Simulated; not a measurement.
# As2Mn2Yb, a composed functional: a self-consistent calculation at fixed positions

Program: an electronic-structure code (development build), plane waves with its own PAW datasets. The cell is strained, with displaced atoms. It was generated, and needn't be a real material.

## Input

Lengths are in Å, energies in eV and positions fractional. Keys for the starting density, mixing and convergence are left out.

```yaml
crystal:
  lattice:
    - [2.103409, 3.694781, 0.024063]
    - [-2.11916, 3.703875, 0.027524]
    - [-0.005704, 0.04908, 7.051112]
  atoms:
    - { symbol: As, position: [0.278534, 0.299224, 0.251199], spin: 0.0 }
    - { symbol: As, position: [0.715797, 0.627216, 0.752321], spin: 0.0 }
    - { symbol: Mn, position: [0.378586, 0.29408, 0.620844], spin: 4.5 }
    - { symbol: Mn, position: [0.594889, 0.676175, 0.35244], spin: -4.5 }
    - { symbol: Yb, position: [0.004223, 0.96581, 0.035093], spin: 1.0 }
kpoints:
  mp_grid: { grid: [3, 3, 2], shift: [0, 0, 0] }
magnetization:
  spin_polarized: true
scf:
  occupations: { method: fermi_dirac }
hamiltonian:
  pseudopotentials: { kind: paw }
  xc: { exchange: pbe, correlation: pbe, exx: { coeff: 0.072 } }
basis:
  ecutwfc: 420
```

## Result

The hybrid ran on the mesh above. Its free energy and density were then corrected to a 5×5×3 mesh, by adding the change that a PBE run showed between the two meshes.

- Free energy: -31306.6274 eV per cell, -6261.3255 eV per atom (its zero depends on the PAW datasets)
- Valence electrons: 84
- k-points at the start of the run: 10
- Spin: collinear
- Total spin moment of the cell: about 0.0 μB

Electrons near each atom are the smooth valence density's integral over a sphere (radii in Å: As 1.40, Mn 1.40, Yb 1.40). The spheres may overlap, only waves up to 11 Å⁻¹ are summed, and the values aren't ionic charges. The spin moments are the program's own, from other spheres that don't overlap.

| Atom | Electrons | Spin moment, μB |
|---|---|---|
| As 1 | 14.39 | -0.01 |
| As 2 | 14.16 | -0.03 |
| Mn 3 | 14.02 | 4.04 |
| Mn 4 | 14.14 | -3.80 |
| Yb 5 | 22.08 | -0.10 |

Long-wave Fourier components of the smooth valence density, as its integral over the cell times exp(-iG·r), in electrons:

| h k l | d, Å | Re | Im |
|---|---|---|---|
| 0 0 1 | 7.051 | 3.25 | -6.35 |
| 1 1 0 | 3.699 | -5.29 | -2.00 |
| 0 1 0 | 3.674 | -1.80 | 0.46 |
| 1 0 0 | 3.660 | -3.99 | -2.06 |
| 0 0 2 | 3.525 | -8.63 | -7.64 |
| 1 1 1 | 3.295 | 20.5 | -0.02 |
| 0 1 1 | 3.269 | 19.3 | -0.54 |
| 1 1 -1 | 3.257 | 21.6 | 4.98 |
| 1 0 1 | 3.256 | 16.8 | -0.79 |
| 0 1 -1 | 3.247 | 23.4 | 11.5 |
| 1 0 -1 | 3.241 | 38.7 | 3.89 |
| 1 1 2 | 2.570 | 44.7 | 5.45 |
| 0 1 2 | 2.554 | 7.52 | -5.68 |
| 1 0 2 | 2.546 | 7.00 | -9.16 |

This state isn't known to be the ground state.
